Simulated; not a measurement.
# S8CuFeCr4, PBE: a self-consistent calculation at fixed positions

Program: an electronic-structure code (development build), plane waves with its own PAW datasets. The cell matches entry 1521718 of the Crystallography Open Database, at 1.042 times its volume per atom.

## Input

Lengths are in Å, energies in eV and positions fractional. Keys for the starting density, mixing and convergence are left out.

```yaml
crystal:
  lattice:
    - [0.0, 5.022586, 5.022586]
    - [5.022586, 0.0, 5.022586]
    - [5.022586, 5.022586, 0.0]
  atoms:
    - { symbol: S, position: [0.6148, 0.6148, 0.6148] }
    - { symbol: S, position: [0.1556, 0.6148, 0.6148] }
    - { symbol: S, position: [0.6148, 0.6148, 0.1556] }
    - { symbol: S, position: [0.6148, 0.1556, 0.6148] }
    - { symbol: S, position: [0.1317, 0.1317, 0.1317] }
    - { symbol: S, position: [0.6049, 0.1317, 0.1317] }
    - { symbol: S, position: [0.1317, 0.1317, 0.6049] }
    - { symbol: S, position: [0.1317, 0.6049, 0.1317] }
    - { symbol: Cu, position: [0.75, 0.75, 0.75] }
    - { symbol: Fe, position: [0.0, 0.0, 0.0] }
    - { symbol: Cr, position: [0.3749, 0.3749, 0.3749] }
    - { symbol: Cr, position: [0.8753, 0.3749, 0.3749] }
    - { symbol: Cr, position: [0.3749, 0.3749, 0.8753] }
    - { symbol: Cr, position: [0.3749, 0.8753, 0.3749] }
kpoints:
  mp_grid: { grid: [3, 3, 3], shift: [0.0, 0.0, 0.0] }
magnetization:
  spin_polarized: false
scf:
  occupations: { method: fermi_dirac }
  lower_state_search: "off"
hamiltonian:
  pseudopotentials: { kind: paw }
  xc: pbe
basis:
  ecutwfc: 420
```

## Result

- Free energy: -31837.3142 eV per cell, -2274.0939 eV per atom (its zero depends on the PAW datasets)
- Energy extrapolated to zero smearing: -31836.9203 eV per cell
- Valence electrons: 139
- k-points at the start of the run: 4
- Spin: not polarised

Electrons near each atom are the smooth valence density's integral over a sphere (radii in Å: S 1.32, Cu 1.40, Fe 1.40, Cr 1.40). The spheres may overlap, only waves up to 11 Å⁻¹ are summed, and the values aren't ionic charges.

| Atom | Electrons |
|---|---|
| S 1 | 5.38 |
| S 2 | 5.38 |
| S 3 | 5.38 |
| S 4 | 5.38 |
| S 5 | 5.38 |
| S 6 | 5.38 |
| S 7 | 5.38 |
| S 8 | 5.38 |
| Cu 9 | 18.56 |
| Fe 10 | 15.69 |
| Cr 11 | 13.36 |
| Cr 12 | 13.36 |
| Cr 13 | 13.36 |
| Cr 14 | 13.36 |

Long-wave Fourier components of the smooth valence density, as its integral over the cell times exp(-iG·r), in electrons:

| h k l | d, Å | Re | Im |
|---|---|---|---|
| 0 0 1 | 5.800 | -5.16 | -2.06 |
| 0 1 0 | 5.800 | -5.16 | -2.06 |
| 1 0 0 | 5.800 | -5.16 | -2.06 |
| 1 1 1 | 5.800 | -5.16 | 2.06 |
| 0 1 1 | 5.023 | -2.36 | 0.00 |
| 1 0 1 | 5.023 | -2.36 | 0.00 |
| 1 1 0 | 5.023 | -2.36 | 0.00 |
| 0 1 -1 | 3.551 | 28.2 | 0.00 |
| 1 0 -1 | 3.551 | 28.2 | 0.00 |
| 1 1 2 | 3.551 | 28.2 | 0.00 |
| 1 -1 0 | 3.551 | 28.2 | 0.00 |
| 1 2 1 | 3.551 | 28.2 | 0.00 |
| 2 1 1 | 3.551 | 28.2 | 0.00 |
| 0 1 2 | 3.029 | 24.3 | -27.5 |

This state isn't known to be the ground state.
